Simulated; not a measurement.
# SIr2, a composed functional: a self-consistent calculation at fixed positions

Program: an electronic-structure code (development build), plane waves with its own PAW datasets. The cell is a known structure type with other elements put in, at an estimated volume. It was generated, and needn't be a real material.

## Input

Lengths are in Å, energies in eV and positions fractional. Keys for the starting density, mixing and convergence are left out.

```yaml
crystal:
  lattice:
    - [0.0, 2.94630289, 2.94630289]
    - [2.94630289, 0.0, 2.94630289]
    - [2.94630289, 2.94630289, 0.0]
  atoms:
    - { symbol: S, position: [0.0, 0.0, 0.0] }
    - { symbol: Ir, position: [0.25, 0.25, 0.25] }
    - { symbol: Ir, position: [0.75, 0.75, 0.75] }
kpoints:
  mp_grid: { grid: [5, 5, 5], shift: [0.0, 0.0, 0.0] }
magnetization:
  spin_polarized: false
scf:
  occupations: { method: fermi_dirac }
  lower_state_search: "off"
hamiltonian:
  pseudopotentials: { kind: paw }
  xc:
    exchange: { pbe: { weight: 1.0, kappa: 1.296, mu: 0.2361 } }
    correlation: pbe
basis:
  ecutwfc: 420
```

## Result

- Free energy: -24851.1620 eV per cell, -8283.7207 eV per atom (its zero depends on the PAW datasets)
- Energy extrapolated to zero smearing: -24851.1402 eV per cell
- Valence electrons: 40
- k-points at the start of the run: 10
- Spin: not polarised

Electrons near each atom are the smooth valence density's integral over a sphere (radii in Å: S 1.32, Ir 1.40). The spheres may overlap, only waves up to 11 Å⁻¹ are summed, and the values aren't ionic charges.

| Atom | Electrons |
|---|---|
| S 1 | 5.52 |
| Ir 2 | 15.83 |
| Ir 3 | 15.83 |

Long-wave Fourier components of the smooth valence density, as its integral over the cell times exp(-iG·r), in electrons:

| h k l | d, Å | Re | Im |
|---|---|---|---|
| 0 1 0 | 3.402 | 2.97 | 0.00 |
| 1 0 0 | 3.402 | 2.97 | 0.00 |
| 1 1 1 | 3.402 | 2.97 | 0.00 |
| 0 0 1 | 3.402 | 2.97 | 0.00 |
| 0 1 1 | 2.946 | -17.1 | 0.00 |
| 1 0 1 | 2.946 | -17.1 | 0.00 |
| 1 1 0 | 2.946 | -17.1 | 0.00 |
| 1 1 2 | 2.083 | 13.2 | 0.00 |
| 1 2 1 | 2.083 | 13.2 | 0.00 |
| 1 -1 0 | 2.083 | 13.2 | 0.00 |
| 2 1 1 | 2.083 | 13.2 | 0.00 |
| 0 1 -1 | 2.083 | 13.2 | 0.00 |
| 1 0 -1 | 2.083 | 13.2 | 0.00 |
| 1 2 0 | 1.777 | 0.30 | 0.00 |

This state isn't known to be the ground state.
